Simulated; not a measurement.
# W2Al2B2, HSE06: a self-consistent calculation at fixed positions

Program: an electronic-structure code (development build), plane waves with its own PAW datasets. The cell is strained, with displaced atoms. It was generated, and needn't be a real material.

## Input

Lengths are in Å, energies in eV and positions fractional. Keys for the starting density, mixing and convergence are left out.

```yaml
crystal:
  lattice:
    - [3.211483, 0.027148, 0.0283]
    - [1.546784, -7.019801, 0.073104]
    - [-0.02742, 0.026302, -3.131515]
  atoms:
    - { symbol: W, position: [0.907984, 0.180765, 0.746071], spin: 1.0 }
    - { symbol: W, position: [0.092364, 0.823094, 0.251537], spin: 1.0 }
    - { symbol: Al, position: [0.302644, 0.401229, 0.253119] }
    - { symbol: Al, position: [0.696541, 0.601056, 0.745094] }
    - { symbol: B, position: [0.468319, 0.07497, 0.258683] }
    - { symbol: B, position: [0.53535, 0.933558, 0.758258] }
kpoints:
  mp_grid: { grid: [4, 2, 4], shift: [0, 0, 0] }
magnetization:
  spin_polarized: true
scf:
  occupations: { method: fermi_dirac }
hamiltonian:
  pseudopotentials: { kind: paw }
  xc: hse06
basis:
  ecutwfc: 420
```

## Result

The hybrid ran on the mesh above. Its free energy and density were then corrected to a 6×3×6 mesh, by adding the change that a PBE run showed between the two meshes.

- Free energy: -22161.1561 eV per cell, -3693.5260 eV per atom (its zero depends on the PAW datasets)
- Valence electrons: 40
- k-points at the start of the run: 20
- Spin: collinear, with every site's spin moment under 0.01 μB

Electrons near each atom are the smooth valence density's integral over a sphere (radii in Å: W 1.40, Al 1.40, B 1.15). The spheres may overlap, only waves up to 11 Å⁻¹ are summed, and the values aren't ionic charges.

| Atom | Electrons |
|---|---|
| W 1 | 12.74 |
| W 2 | 12.70 |
| Al 3 | 2.56 |
| Al 4 | 2.54 |
| B 5 | 3.29 |
| B 6 | 3.28 |

Long-wave Fourier components of the smooth valence density, as its integral over the cell times exp(-iG·r), in electrons:

| h k l | d, Å | Re | Im |
|---|---|---|---|
| 0 1 0 | 7.032 | 11.6 | -0.23 |
| 0 2 0 | 3.516 | -8.16 | 0.14 |
| 1 0 0 | 3.142 | 9.65 | 0.02 |
| 0 0 1 | 3.131 | -0.31 | 0.00 |
| 1 1 0 | 3.119 | 9.96 | -0.06 |
| 0 1 -1 | 2.878 | -11.1 | 0.28 |
| 0 1 1 | 2.842 | 10.7 | 0.04 |
| 1 -1 0 | 2.670 | -3.06 | -0.04 |
| 1 2 0 | 2.628 | -2.52 | 0.14 |
| 0 2 -1 | 2.358 | -6.75 | 0.26 |
| 0 3 0 | 2.344 | -9.49 | 0.33 |
| 0 2 1 | 2.319 | 6.74 | 0.02 |
| 1 1 -1 | 2.233 | -5.39 | 0.09 |
| 1 0 -1 | 2.233 | 5.38 | -0.04 |

This state isn't known to be the ground state.
